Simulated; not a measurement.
# Eu2Nb2O5, r2SCAN: a self-consistent calculation at fixed positions

Program: an electronic-structure code (development build), plane waves with its own PAW datasets. The cell is a crystal's, with a point defect. It was generated, and needn't be a real material.

## Input

Lengths are in Å, energies in eV and positions fractional. Keys for the starting density, mixing and convergence are left out.

```yaml
crystal:
  lattice:
    - [-2.840684, 4.107152, 2.909588]
    - [5.742404, 0.006638, 0.05156]
    - [2.850067, 3.996737, -2.74443]
  atoms:
    - { symbol: Eu, position: [0.251494, 0.000415, 0.251317] }
    - { symbol: Eu, position: [0.740438, 0.00338, 0.745504] }
    - { symbol: Nb, position: [0.506963, 0.503747, 0.485546] }
    - { symbol: Nb, position: [0.008402, 0.500341, 0.004177] }
    - { symbol: O, position: [0.73318, 0.491443, 0.758822] }
    - { symbol: O, position: [0.301229, 0.538455, 0.20135] }
    - { symbol: O, position: [0.776015, 0.99969, 0.258114] }
    - { symbol: O, position: [0.775914, 0.516477, 0.264476] }
    - { symbol: O, position: [0.239365, 0.008787, 0.723554] }
kpoints:
  mp_grid: { grid: [4, 5, 4], shift: [0.0, 0.5, 0.5] }
magnetization:
  spin_polarized: false
scf:
  occupations: { method: fermi_dirac }
  lower_state_search: standard
hamiltonian:
  pseudopotentials: { kind: paw }
  xc: r2scan
basis:
  ecutwfc: 500
```

## Result

- Free energy: -29526.6090 eV per cell, -3280.7343 eV per atom (its zero depends on the PAW datasets)
- Energy extrapolated to zero smearing: -29526.4302 eV per cell
- Valence electrons: 90
- k-points at the start of the run: 40
- Spin: not polarised

Electrons near each atom are the smooth valence density's integral over a sphere (radii in Å: Eu 1.40, Nb 1.40, O 0.95). The spheres may overlap, only waves up to 11 Å⁻¹ are summed, and the values aren't ionic charges.

| Atom | Electrons |
|---|---|
| Eu 1 | 14.68 |
| Eu 2 | 14.69 |
| Nb 3 | 11.93 |
| Nb 4 | 11.65 |
| O 5 | 5.73 |
| O 6 | 5.79 |
| O 7 | 5.75 |
| O 8 | 5.80 |
| O 9 | 5.74 |

Long-wave Fourier components of the smooth valence density, as its integral over the cell times exp(-iG·r), in electrons:

| h k l | d, Å | Re | Im |
|---|---|---|---|
| 1 0 0 | 4.754 | -1.04 | 5.25 |
| 0 1 1 | 4.688 | -0.42 | 5.94 |
| 1 -1 0 | 4.680 | 0.77 | -5.01 |
| 0 0 1 | 4.575 | -0.20 | -6.03 |
| 0 1 0 | 4.082 | 1.34 | 1.19 |
| 1 0 1 | 4.049 | -1.57 | -2.49 |
| 1 -1 -1 | 4.010 | -8.22 | 4.22 |
| 1 1 1 | 2.920 | -18.8 | 0.66 |
| 2 -1 0 | 2.889 | -27.2 | -1.48 |
| 1 -2 -1 | 2.871 | 26.9 | -0.52 |
| 1 0 -1 | 2.851 | 25.8 | -1.34 |
| 1 -1 1 | 2.832 | -18.2 | 1.04 |
| 0 1 2 | 2.811 | -26.4 | -1.43 |
| 2 0 1 | 2.479 | 7.48 | 2.63 |

This state isn't known to be the ground state.
